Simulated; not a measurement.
# Al4Re8, PBE with spin-orbit coupling: a self-consistent calculation at fixed positions

Program: an electronic-structure code (development build), plane waves with its own PAW datasets. The cell is a known structure type with other elements put in, at an estimated volume. It was generated, and needn't be a real material.

## Input

Lengths are in Å, energies in eV and positions fractional. Keys for the starting density, mixing and convergence are left out.

```yaml
crystal:
  lattice:
    - [9.860035, 0.0, 0.0]
    - [0.0, 5.440696, 0.0]
    - [0.0, 0.0, 2.886319]
  atoms:
    - { symbol: Al, position: [0.11, 0.395, 0.25] }
    - { symbol: Al, position: [0.89, 0.605, 0.75] }
    - { symbol: Al, position: [0.61, 0.105, 0.75] }
    - { symbol: Al, position: [0.39, 0.895, 0.25] }
    - { symbol: Re, position: [0.0655, 0.8295, 0.25] }
    - { symbol: Re, position: [0.9345, 0.1705, 0.75] }
    - { symbol: Re, position: [0.5655, 0.6705, 0.75] }
    - { symbol: Re, position: [0.4345, 0.3295, 0.25] }
    - { symbol: Re, position: [0.715, 0.352, 0.25] }
    - { symbol: Re, position: [0.285, 0.648, 0.75] }
    - { symbol: Re, position: [0.215, 0.148, 0.75] }
    - { symbol: Re, position: [0.785, 0.852, 0.25] }
kpoints:
  mp_grid: { grid: [2, 4, 6], shift: [0.5, 0.5, 0.5] }
magnetization:
  noncollinear: true
  spin_orbit: true
scf:
  occupations: { method: fermi_dirac }
hamiltonian:
  pseudopotentials: { kind: paw_fr }
  xc: pbe
basis:
  ecutwfc: 420
```

## Result

- Free energy: -89303.0979 eV per cell, -7441.9248 eV per atom (its zero depends on the PAW datasets)
- Energy extrapolated to zero smearing: -89302.9640 eV per cell
- Valence electrons: 132
- k-points at the start of the run: 6
- Spin: spinor wavefunctions, with every site's spin moment under 0.01 μB

Electrons near each atom are the smooth valence density's integral over a sphere (radii in Å: Al 1.40, Re 1.40). The spheres may overlap, only waves up to 11 Å⁻¹ are summed, and the values aren't ionic charges.

| Atom | Electrons |
|---|---|
| Al 1 | 3.67 |
| Al 2 | 3.67 |
| Al 3 | 3.67 |
| Al 4 | 3.67 |
| Re 5 | 14.12 |
| Re 6 | 14.12 |
| Re 7 | 14.12 |
| Re 8 | 14.12 |
| Re 9 | 14.32 |
| Re 10 | 14.32 |
| Re 11 | 14.32 |
| Re 12 | 14.32 |

Long-wave Fourier components of the smooth valence density, as the integral over the cell of the density times exp(-iG·r), in electrons:

| h k l | d, Å | Re | Im |
|---|---|---|---|
| 2 0 0 | 4.930 | -9.45 | 0.00 |
| 1 1 0 | 4.764 | 22.5 | 0.00 |
| 1 -1 0 | 4.764 | 22.5 | 0.00 |
| 2 1 0 | 3.653 | 9.17 | 0.00 |
| 2 -1 0 | 3.653 | -9.17 | 0.00 |
| 3 1 0 | 2.813 | -5.66 | 0.00 |
| 3 -1 0 | 2.813 | -5.66 | 0.00 |
| 1 0 1 | 2.770 | 16.3 | 0.00 |
| 1 0 -1 | 2.770 | -16.3 | 0.00 |
| 0 2 0 | 2.720 | -24.2 | 0.00 |
| 1 2 0 | 2.622 | -16.1 | 0.00 |
| 1 -2 0 | 2.622 | 16.1 | 0.00 |
| 1 1 1 | 2.469 | 25.0 | 0.00 |
| 1 1 -1 | 2.469 | -25.0 | 0.00 |

This state isn't known to be the ground state.
